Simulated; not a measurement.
# YbNi, r2SCAN +U: a self-consistent calculation at fixed positions

Program: an electronic-structure code (development build), plane waves with its own PAW datasets. The cell is a known structure type with other elements put in, at an estimated volume. It was generated, and needn't be a real material.

## Input

Lengths are in Å, energies in eV and positions fractional. Keys for the starting density, mixing and convergence are left out.

```yaml
crystal:
  lattice:
    - [0.0, 2.514723, 2.514723]
    - [2.514723, 0.0, 2.514723]
    - [2.514723, 2.514723, 0.0]
  atoms:
    - { symbol: Yb, position: [0.0, 0.0, 0.0] }
    - { symbol: Ni, position: [0.5, 0.5, 0.5] }
kpoints:
  mp_grid: { grid: [6, 6, 6], shift: [0.0, 0.0, 0.0] }
magnetization:
  spin_polarized: false
scf:
  occupations: { method: fermi_dirac, width: 0.0175 }
hamiltonian:
  pseudopotentials: { kind: paw }
  xc: r2scan
  hubbard:
    projectors: all-electron-ortho-atomic
    sites:
      - { species: Ni, l: d, u_eff: 6.02 }
      - { species: Yb, l: f, u_eff: 2.57 }
basis:
  ecutwfc: 500
```

## Result

- Free energy: -19647.4519 eV per cell, -9823.7259 eV per atom (its zero depends on the PAW datasets)
- Energy extrapolated to zero smearing: -19647.4519 eV per cell
- Valence electrons: 42
- k-points at the start of the run: 16
- Spin: not polarised

Electrons near each atom are the smooth valence density's integral over a sphere (radii in Å: Yb 1.40, Ni 1.38). The spheres may overlap, only waves up to 11 Å⁻¹ are summed, and the values aren't ionic charges.

| Atom | Electrons |
|---|---|
| Yb 1 | 22.54 |
| Ni 2 | 18.12 |

Eigenvalues of the Hubbard occupation matrices (for one spin):

- Yb 1 4f: 0.97 0.97 0.97 0.99 0.99 0.99 1.00
- Ni 2 3d: 0.90 0.90 0.90 0.95 0.95

Long-wave Fourier components of the smooth valence density, as its integral over the cell times exp(-iG·r), in electrons:

| h k l | d, Å | Re | Im |
|---|---|---|---|
| 0 0 1 | 2.904 | 2.60 | 0.00 |
| 0 1 0 | 2.904 | 2.60 | 0.00 |
| 1 0 0 | 2.904 | 2.60 | 0.00 |
| 1 1 1 | 2.904 | 2.60 | 0.00 |
| 0 1 1 | 2.515 | 27.2 | 0.00 |
| 1 0 1 | 2.515 | 27.2 | 0.00 |
| 1 1 0 | 2.515 | 27.2 | 0.00 |
| 0 1 -1 | 1.778 | 19.9 | 0.00 |
| 1 0 -1 | 1.778 | 19.9 | 0.00 |
| 1 1 2 | 1.778 | 19.9 | 0.00 |
| 1 2 1 | 1.778 | 19.9 | 0.00 |
| 1 -1 0 | 1.778 | 19.9 | 0.00 |
| 2 1 1 | 1.778 | 19.9 | 0.00 |
| 0 1 2 | 1.516 | 0.14 | 0.00 |

This state isn't known to be the ground state.
